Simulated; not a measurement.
# Tm3SiMn3Ga2, r2SCAN: a self-consistent calculation at fixed positions

Program: an electronic-structure code (development build), plane waves with its own PAW datasets. The cell is a slab in vacuum. It was generated, and needn't be a real material.

## Input

Lengths are in Å, energies in eV and positions fractional. Keys for the starting density, mixing and convergence are left out.

```yaml
crystal:
  lattice:
    - [7.102587, 0.0, 0.0]
    - [3.480926, -5.766462, 0.0]
    - [0.0, 0.0, 19.06758873]
  atoms:
    - { symbol: Tm, position: [0.443681, 0.569664, 0.46012386] }
    - { symbol: Tm, position: [0.043886, 0.396085, 0.45198136] }
    - { symbol: Tm, position: [0.587737, 0.0259, 0.45906602] }
    - { symbol: Si, position: [0.041966, 0.985813, 0.44578264] }
    - { symbol: Mn, position: [0.80422, 0.223362, 0.54013055] }
    - { symbol: Mn, position: [0.029054, 0.746811, 0.54211245] }
    - { symbol: Mn, position: [0.234805, 0.059491, 0.54898359] }
    - { symbol: Ga, position: [0.30371, 0.352083, 0.55421736] }
    - { symbol: Ga, position: [0.631109, 0.662844, 0.54611715] }
kpoints:
  mp_grid: { grid: [3, 3, 1], shift: [0.0, 0.5, 0.0] }
magnetization:
  spin_polarized: false
scf:
  occupations: { method: fermi_dirac }
  lower_state_search: standard
hamiltonian:
  pseudopotentials: { kind: paw }
  xc: r2scan
efield:
  axis: 3
  dipole_correction: true
basis:
  ecutwfc: 500
```

## Result

- Free energy: -58686.9734 eV per cell, -6520.7748 eV per atom (its zero depends on the PAW datasets)
- Energy extrapolated to zero smearing: -58686.3669 eV per cell
- Valence electrons: 144
- k-points at the start of the run: 5
- Spin: not polarised

Electrons near each atom are the smooth valence density's integral over a sphere (radii in Å: Tm 1.40, Si 1.40, Mn 1.40, Ga 1.40). The spheres may overlap, only waves up to 11 Å⁻¹ are summed, and the values aren't ionic charges.

| Atom | Electrons |
|---|---|
| Tm 1 | 21.09 |
| Tm 2 | 21.05 |
| Tm 3 | 20.95 |
| Si 4 | 3.34 |
| Mn 5 | 14.37 |
| Mn 6 | 14.32 |
| Mn 7 | 14.46 |
| Ga 8 | 12.41 |
| Ga 9 | 12.15 |

Long-wave Fourier components of the smooth valence density, as its integral over the cell times exp(-iG·r), in electrons:

| h k l | d, Å | Re | Im |
|---|---|---|---|
| 0 0 1 | 19.068 | -137 | 0.69 |
| 0 0 2 | 9.534 | 116 | -1.33 |
| 0 0 3 | 6.356 | -86.5 | 1.73 |
| 1 0 0 | 6.081 | -6.65 | -8.50 |
| 1 1 0 | 6.015 | -8.91 | 0.07 |
| 1 0 1 | 5.793 | 8.43 | 11.3 |
| 1 0 -1 | 5.793 | 4.88 | 4.01 |
| 0 1 0 | 5.766 | -10.0 | -10.9 |
| 1 1 1 | 5.736 | 9.73 | 2.85 |
| 1 1 -1 | 5.736 | 6.66 | -3.23 |
| 0 1 1 | 5.520 | 8.82 | 13.4 |
| 0 1 -1 | 5.520 | 10.2 | 6.80 |
| 1 0 2 | 5.127 | -9.82 | -12.5 |
| 1 0 -2 | 5.127 | -3.41 | 2.01 |

This state isn't known to be the ground state.
